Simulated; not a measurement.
# Ge2Ru2S, r2SCAN: a self-consistent calculation at fixed positions

Program: an electronic-structure code (development build), plane waves with its own PAW datasets. The cell is a known structure type with other elements put in, then strained and with its atoms displaced. It was generated, and needn't be a real material.

## Input

Lengths are in Å, energies in eV and positions fractional. Keys for the starting density, mixing and convergence are left out.

```yaml
crystal:
  lattice:
    - [-4.9e-05, 4.30264, -0.015325]
    - [4.12791, -4.9e-05, -0.045741]
    - [2.117055, 2.169094, -4.884473]
  atoms:
    - { symbol: Ge, position: [0.377135, 0.372893, 0.24896] }
    - { symbol: Ge, position: [0.638222, 0.621221, 0.743437] }
    - { symbol: Ru, position: [0.753393, 0.23714, 0.499654] }
    - { symbol: Ru, position: [0.256184, 0.748291, 0.494564] }
    - { symbol: S, position: [0.985387, 0.986888, 0.001182] }
kpoints:
  mp_grid: { grid: [5, 5, 4], shift: [0.5, 0.5, 0.5] }
magnetization:
  spin_polarized: false
scf:
  occupations: { method: fermi_dirac, width: 0.0114 }
  lower_state_search: "off"
hamiltonian:
  pseudopotentials: { kind: paw }
  xc: r2scan
basis:
  ecutwfc: 500
```

## Result

- Free energy: -21291.1167 eV per cell, -4258.2233 eV per atom (its zero depends on the PAW datasets)
- Energy extrapolated to zero smearing: -21291.1158 eV per cell
- Valence electrons: 66
- k-points at the start of the run: 50
- Spin: not polarised

Electrons near each atom are the smooth valence density's integral over a sphere (radii in Å: Ge 1.40, Ru 1.40, S 1.32). The spheres may overlap, only waves up to 11 Å⁻¹ are summed, and the values aren't ionic charges.

| Atom | Electrons |
|---|---|
| Ge 1 | 13.42 |
| Ge 2 | 13.44 |
| Ru 3 | 15.28 |
| Ru 4 | 15.28 |
| S 5 | 4.97 |

Long-wave Fourier components of the smooth valence density, as its integral over the cell times exp(-iG·r), in electrons:

| h k l | d, Å | Re | Im |
|---|---|---|---|
| 0 0 1 | 4.853 | -22.1 | -0.51 |
| 1 0 1 | 3.944 | -12.4 | 0.69 |
| 1 0 0 | 3.923 | -11.6 | 1.05 |
| 0 1 1 | 3.829 | -11.9 | -0.40 |
| 0 1 0 | 3.768 | -11.1 | 0.04 |
| 1 -1 0 | 2.979 | 2.55 | 0.20 |
| 1 1 1 | 2.978 | 2.53 | -0.35 |
| 1 0 2 | 2.595 | 14.9 | 0.14 |
| 1 0 -1 | 2.577 | 15.4 | -0.78 |
| 0 1 2 | 2.574 | 14.9 | 0.98 |
| 1 1 2 | 2.562 | 18.1 | 1.15 |
| 1 -1 -1 | 2.551 | 17.0 | -1.41 |
| 1 -1 1 | 2.526 | 18.2 | -0.94 |
| 0 1 -1 | 2.519 | 13.4 | 0.07 |

This state isn't known to be the ground state.
